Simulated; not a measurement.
# W2Sn2O8, a composed functional: a self-consistent calculation at fixed positions

Program: an electronic-structure code (development build), plane waves with its own PAW datasets. The cell is a known structure type with other elements put in, at an estimated volume. It was generated, and needn't be a real material.

## Input

Lengths are in Å, energies in eV and positions fractional. Keys for the starting density, mixing and convergence are left out.

```yaml
crystal:
  lattice:
    - [5.12041384, 0.0, 0.0]
    - [-0.13271669, 5.17169012, 0.0]
    - [0.0, 0.0, 5.97721223]
  atoms:
    - { symbol: W, position: [0.0, 0.25, 0.1784] }
    - { symbol: W, position: [0.0, 0.75, 0.8216] }
    - { symbol: Sn, position: [0.5, 0.75, 0.302] }
    - { symbol: Sn, position: [0.5, 0.25, 0.698] }
    - { symbol: O, position: [0.189, 0.454, 0.901] }
    - { symbol: O, position: [0.811, 0.046, 0.901] }
    - { symbol: O, position: [0.811, 0.546, 0.099] }
    - { symbol: O, position: [0.189, 0.954, 0.099] }
    - { symbol: O, position: [0.25, 0.393, 0.36] }
    - { symbol: O, position: [0.75, 0.107, 0.36] }
    - { symbol: O, position: [0.75, 0.607, 0.64] }
    - { symbol: O, position: [0.25, 0.893, 0.64] }
kpoints:
  mp_grid: { grid: [4, 4, 3], shift: [0.0, 0.5, 0.5] }
magnetization:
  spin_polarized: false
scf:
  occupations: { method: fermi_dirac, width: 0.0364 }
  lower_state_search: "off"
hamiltonian:
  pseudopotentials: { kind: paw }
  xc: { exchange: { pbe: 0.28, slater: 0.72 }, correlation: pbe }
basis:
  ecutwfc: 420
```

## Result

- Free energy: -36462.2834 eV per cell, -3038.5236 eV per atom (its zero depends on the PAW datasets)
- Energy extrapolated to zero smearing: -36462.2834 eV per cell
- Valence electrons: 104
- k-points at the start of the run: 16
- Spin: not polarised

Electrons near each atom are the smooth valence density's integral over a sphere (radii in Å: W 1.40, Sn 1.40, O 0.95). The spheres may overlap, only waves up to 11 Å⁻¹ are summed, and the values aren't ionic charges.

| Atom | Electrons |
|---|---|
| W 1 | 13.57 |
| W 2 | 13.57 |
| Sn 3 | 12.15 |
| Sn 4 | 12.15 |
| O 5 | 5.72 |
| O 6 | 5.72 |
| O 7 | 5.72 |
| O 8 | 5.72 |
| O 9 | 5.70 |
| O 10 | 5.70 |
| O 11 | 5.70 |
| O 12 | 5.70 |

Long-wave Fourier components of the smooth valence density, as its integral over the cell times exp(-iG·r), in electrons:

| h k l | d, Å | Re | Im |
|---|---|---|---|
| 0 0 1 | 5.977 | 6.29 | 0.00 |
| 1 0 0 | 5.119 | 7.26 | 0.00 |
| 0 1 1 | 3.911 | -4.18 | 0.00 |
| 0 1 -1 | 3.911 | 4.18 | 0.00 |
| 1 0 1 | 3.888 | 20.1 | 0.00 |
| 1 0 -1 | 3.888 | 20.1 | 0.00 |
| 1 -1 1 | 3.137 | 29.7 | 0.00 |
| 1 -1 -1 | 3.137 | -29.7 | 0.00 |
| 1 1 1 | 3.079 | -26.2 | 0.00 |
| 1 1 -1 | 3.079 | 26.2 | 0.00 |
| 0 0 2 | 2.989 | -19.4 | 0.00 |
| 0 1 2 | 2.588 | -4.00 | 0.00 |
| 0 1 -2 | 2.588 | 4.00 | 0.00 |
| 0 2 0 | 2.586 | -9.21 | 0.00 |

This state isn't known to be the ground state.
